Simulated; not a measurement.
# Cd2Rb4Se4O11, r2SCAN: a self-consistent calculation at fixed positions

Program: an electronic-structure code (development build), plane waves with its own PAW datasets. The cell is a crystal's, with a point defect. It was generated, and needn't be a real material.

## Input

Lengths are in Å, energies in eV and positions fractional. Keys for the starting density, mixing and convergence are left out.

```yaml
crystal:
  lattice:
    - [8.930036, 5.139315, 0.033371]
    - [-2.788123, 4.812728, 0.00992]
    - [-2.869032, 1.570589, 6.512183]
  atoms:
    - { symbol: Cd, position: [0.992969, 0.003059, 0.989216] }
    - { symbol: Cd, position: [0.503499, 0.51395, 0.98882] }
    - { symbol: Rb, position: [0.403305, 0.788618, 0.418136] }
    - { symbol: Rb, position: [0.908051, 0.306347, 0.406066] }
    - { symbol: Rb, position: [0.093363, 0.712226, 0.579532] }
    - { symbol: Rb, position: [0.591142, 0.208751, 0.584102] }
    - { symbol: Se, position: [0.313942, 0.053916, 0.887176] }
    - { symbol: Se, position: [0.815277, 0.557109, 0.886742] }
    - { symbol: Se, position: [0.182388, 0.445612, 0.112764] }
    - { symbol: Se, position: [0.677567, 0.937689, 0.121879] }
    - { symbol: O, position: [0.368323, 0.873622, 0.777954] }
    - { symbol: O, position: [0.871209, 0.369826, 0.772915] }
    - { symbol: O, position: [0.375347, 0.327881, 0.766211] }
    - { symbol: O, position: [0.877406, 0.841522, 0.777848] }
    - { symbol: O, position: [0.136201, 0.122418, 0.768143] }
    - { symbol: O, position: [0.124103, 0.62248, 0.23248] }
    - { symbol: O, position: [0.626694, 0.132791, 0.234028] }
    - { symbol: O, position: [0.364019, 0.375701, 0.23671] }
    - { symbol: O, position: [0.869757, 0.894636, 0.222023] }
    - { symbol: O, position: [0.11699, 0.140277, 0.237879] }
    - { symbol: O, position: [0.634051, 0.651122, 0.238918] }
kpoints:
  mp_grid: { grid: [2, 4, 3], shift: [0.0, 0.0, 0.0] }
magnetization:
  spin_polarized: false
scf:
  occupations: { method: fermi_dirac, width: 0.0326 }
  lower_state_search: "off"
hamiltonian:
  pseudopotentials: { kind: paw }
  xc: r2scan
basis:
  ecutwfc: 500
```

## Result

- Free energy: -57812.7116 eV per cell, -2752.9863 eV per atom (its zero depends on the PAW datasets)
- Energy extrapolated to zero smearing: -57812.7116 eV per cell
- Valence electrons: 206
- k-points at the start of the run: 14
- Spin: not polarised

Electrons near each atom are the smooth valence density's integral over a sphere (radii in Å: Cd 1.40, Rb 1.40, Se 1.40, O 0.95). The spheres may overlap, only waves up to 11 Å⁻¹ are summed, and the values aren't ionic charges.

| Atom | Electrons |
|---|---|
| Cd 1 | 18.75 |
| Cd 2 | 18.57 |
| Rb 3 | 7.46 |
| Rb 4 | 7.47 |
| Rb 5 | 7.47 |
| Rb 6 | 7.46 |
| Se 7 | 16.86 |
| Se 8 | 16.19 |
| Se 9 | 16.03 |
| Se 10 | 16.57 |
| O 11 | 5.81 |
| O 12 | 5.74 |
| O 13 | 5.82 |
| O 14 | 5.80 |
| O 15 | 5.66 |
| O 16 | 5.72 |
| O 17 | 5.72 |
| O 18 | 5.62 |
| O 19 | 5.59 |
| O 20 | 5.66 |
| O 21 | 5.86 |

Long-wave Fourier components of the smooth valence density, as its integral over the cell times exp(-iG·r), in electrons:

| h k l | d, Å | Re | Im |
|---|---|---|---|
| 1 0 0 | 9.979 | 4.65 | -3.41 |
| 0 0 1 | 6.513 | 61.2 | -4.35 |
| 1 0 -1 | 6.207 | -3.84 | -2.09 |
| 0 1 1 | 5.122 | 4.87 | 5.46 |
| 0 1 0 | 5.109 | 4.15 | -2.46 |
| 2 0 0 | 4.989 | 5.72 | 5.42 |
| 1 0 1 | 4.922 | 5.95 | 4.07 |
| 1 -1 -1 | 4.753 | -0.42 | 4.40 |
| 1 1 0 | 4.735 | 0.49 | 2.58 |
| 2 0 -1 | 4.544 | 39.2 | 0.90 |
| 1 1 1 | 4.383 | 27.4 | 0.27 |
| 1 -1 0 | 4.380 | 26.3 | 0.36 |
| 2 -1 -1 | 3.766 | -2.44 | -1.44 |
| 2 1 0 | 3.754 | -1.83 | -1.38 |

This state isn't known to be the ground state.
